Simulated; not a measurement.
# As6NdMoBa2, PBE: a self-consistent calculation at fixed positions

Program: an electronic-structure code (development build), plane waves with its own PAW datasets. The cell is a known structure type with other elements put in, at an estimated volume. It was generated, and needn't be a real material.

## Input

Lengths are in Å, energies in eV and positions fractional. Keys for the starting density, mixing and convergence are left out.

```yaml
crystal:
  lattice:
    - [-0.00154756, 6.85594142, 0.0]
    - [6.85238686, 0.0, 0.0]
    - [-3.42344187, 3.41593175, -4.9295705]
  atoms:
    - { symbol: As, position: [0.2691, 0.7349, 0.4678] }
    - { symbol: As, position: [0.7309, 0.2651, 0.5322] }
    - { symbol: As, position: [0.2248, 0.6892, 0.0004] }
    - { symbol: As, position: [0.7752, 0.3108, 0.9996] }
    - { symbol: Nd, position: [0.0, 0.0, 0.0] }
    - { symbol: Mo, position: [0.5, 0.5, 0.0] }
    - { symbol: As, position: [0.3123, 0.2481, 0.9902] }
    - { symbol: As, position: [0.6877, 0.7519, 0.0098] }
    - { symbol: Ba, position: [0.7504, 0.7413, 0.4832] }
    - { symbol: Ba, position: [0.2496, 0.2587, 0.5168] }
kpoints:
  mp_grid: { grid: [3, 3, 4], shift: [0.0, 0.5, 0.5] }
magnetization:
  spin_polarized: true
scf:
  occupations: { method: fermi_dirac }
hamiltonian:
  pseudopotentials: { kind: paw }
  xc: pbe
basis:
  ecutwfc: 420
```

## Result

- Free energy: -53323.6002 eV per cell, -5332.3600 eV per atom (its zero depends on the PAW datasets)
- Energy extrapolated to zero smearing: -53323.4561 eV per cell
- Valence electrons: 138
- k-points at the start of the run: 18
- Spin: collinear
- Total spin moment of the cell: about 3.1 μB

Electrons near each atom are the smooth valence density's integral over a sphere (radii in Å: As 1.40, Nd 1.40, Mo 1.40, Ba 1.40). The spheres may overlap, only waves up to 11 Å⁻¹ are summed, and the values aren't ionic charges. The spin moments are the program's own, from other spheres that don't overlap.

| Atom | Electrons | Spin moment, μB |
|---|---|---|
| As 1 | 14.27 | -0.02 |
| As 2 | 14.27 | -0.02 |
| As 3 | 14.30 | 0.00 |
| As 4 | 14.30 | 0.00 |
| Nd 5 | 11.99 | 2.84 |
| Mo 6 | 14.01 | 0.07 |
| As 7 | 14.43 | 0.00 |
| As 8 | 14.43 | 0.00 |
| Ba 9 | 7.41 | 0.00 |
| Ba 10 | 7.41 | 0.00 |

Long-wave Fourier components of the smooth valence density, as its integral over the cell times exp(-iG·r), in electrons:

| h k l | d, Å | Re | Im |
|---|---|---|---|
| 1 0 0 | 5.635 | -9.59 | 0.00 |
| 0 1 0 | 5.629 | -13.4 | 0.00 |
| 0 1 -1 | 5.625 | -15.3 | 0.00 |
| 1 0 1 | 5.622 | -5.72 | 0.00 |
| 0 0 1 | 4.930 | 34.5 | 0.00 |
| 1 -1 1 | 4.847 | 33.0 | 0.00 |
| 1 1 0 | 4.846 | 32.1 | 0.00 |
| 1 -1 0 | 3.460 | 2.54 | 0.00 |
| 1 1 -1 | 3.458 | 2.78 | 0.00 |
| 1 1 1 | 3.454 | 1.53 | 0.00 |
| 1 -1 2 | 3.452 | 3.23 | 0.00 |
| 2 0 1 | 3.428 | 9.66 | 0.00 |
| 0 2 -1 | 3.426 | 9.27 | 0.00 |
| 1 0 -1 | 2.966 | -1.33 | 0.00 |

This state isn't known to be the ground state. An open f shell has many self-consistent states, and a run often ends in a higher one.
